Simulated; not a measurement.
# Cu2O4Cs2, r2SCAN +U: a self-consistent calculation at fixed positions

Program: an electronic-structure code (development build), plane waves with its own PAW datasets. The cell matches entry 1527507 of the Crystallography Open Database, at 1.014 times its volume per atom.

## Input

Lengths are in Å, energies in eV and positions fractional. Keys for the starting density, mixing and convergence are left out.

```yaml
crystal:
  lattice:
    - [2.62245588, 6.12408758, 0.0]
    - [2.62245588, -6.12408758, 0.0]
    - [0.0, 0.0, -5.45591396]
  atoms:
    - { symbol: Cu, position: [0.0, 0.0, 0.75] }
    - { symbol: Cu, position: [0.0, 0.0, 0.25] }
    - { symbol: O, position: [0.103, 0.897, 0.0] }
    - { symbol: O, position: [0.897, 0.103, 0.5] }
    - { symbol: O, position: [0.897, 0.103, 0.0] }
    - { symbol: O, position: [0.103, 0.897, 0.5] }
    - { symbol: Cs, position: [0.319, 0.681, 0.75] }
    - { symbol: Cs, position: [0.681, 0.319, 0.25] }
kpoints:
  mp_grid: { grid: [4, 4, 4], shift: [0.0, 0.0, 0.5] }
magnetization:
  spin_polarized: true
scf:
  occupations: { method: fermi_dirac, width: 0.0609 }
hamiltonian:
  pseudopotentials: { kind: paw }
  xc: r2scan
  hubbard:
    projectors: all-electron-ortho-atomic
    sites: [{ species: Cu, l: d, u_eff: 6.1 }]
basis:
  ecutwfc: 500
```

## Result

- Free energy: -26903.9826 eV per cell, -3362.9978 eV per atom (its zero depends on the PAW datasets)
- Energy extrapolated to zero smearing: -26903.9826 eV per cell
- Valence electrons: 80
- k-points at the start of the run: 14
- Spin: collinear, with every site's spin moment under 0.01 μB

Electrons near each atom are the smooth valence density's integral over a sphere (radii in Å: Cu 1.40, O 0.95, Cs 1.40). The spheres may overlap, only waves up to 11 Å⁻¹ are summed, and the values aren't ionic charges.

| Atom | Electrons |
|---|---|
| Cu 1 | 19.68 |
| Cu 2 | 19.68 |
| O 3 | 5.61 |
| O 4 | 5.61 |
| O 5 | 5.61 |
| O 6 | 5.61 |
| Cs 7 | 6.71 |
| Cs 8 | 6.71 |

Long-wave Fourier components of the smooth valence density, as its integral over the cell times exp(-iG·r), in electrons:

| h k l | d, Å | Re | Im |
|---|---|---|---|
| 1 -1 0 | 6.124 | 32.6 | 0.00 |
| 0 1 0 | 4.821 | 46.4 | 0.00 |
| 1 0 0 | 4.821 | 46.4 | 0.00 |
| 1 -1 1 | 4.074 | -7.37 | 0.00 |
| 1 -1 -1 | 4.074 | 7.37 | 0.00 |
| 0 1 1 | 3.613 | -7.52 | 0.00 |
| 0 1 -1 | 3.613 | 7.52 | 0.00 |
| 1 0 1 | 3.613 | 7.52 | 0.00 |
| 1 0 -1 | 3.613 | -7.52 | 0.00 |
| 1 -2 0 | 3.222 | 29.4 | 0.00 |
| 2 -1 0 | 3.222 | 29.4 | 0.00 |
| 2 -2 0 | 3.062 | 12.3 | 0.00 |
| 1 -2 1 | 2.774 | -1.33 | 0.00 |
| 1 -2 -1 | 2.774 | 1.33 | 0.00 |

This state isn't known to be the ground state.
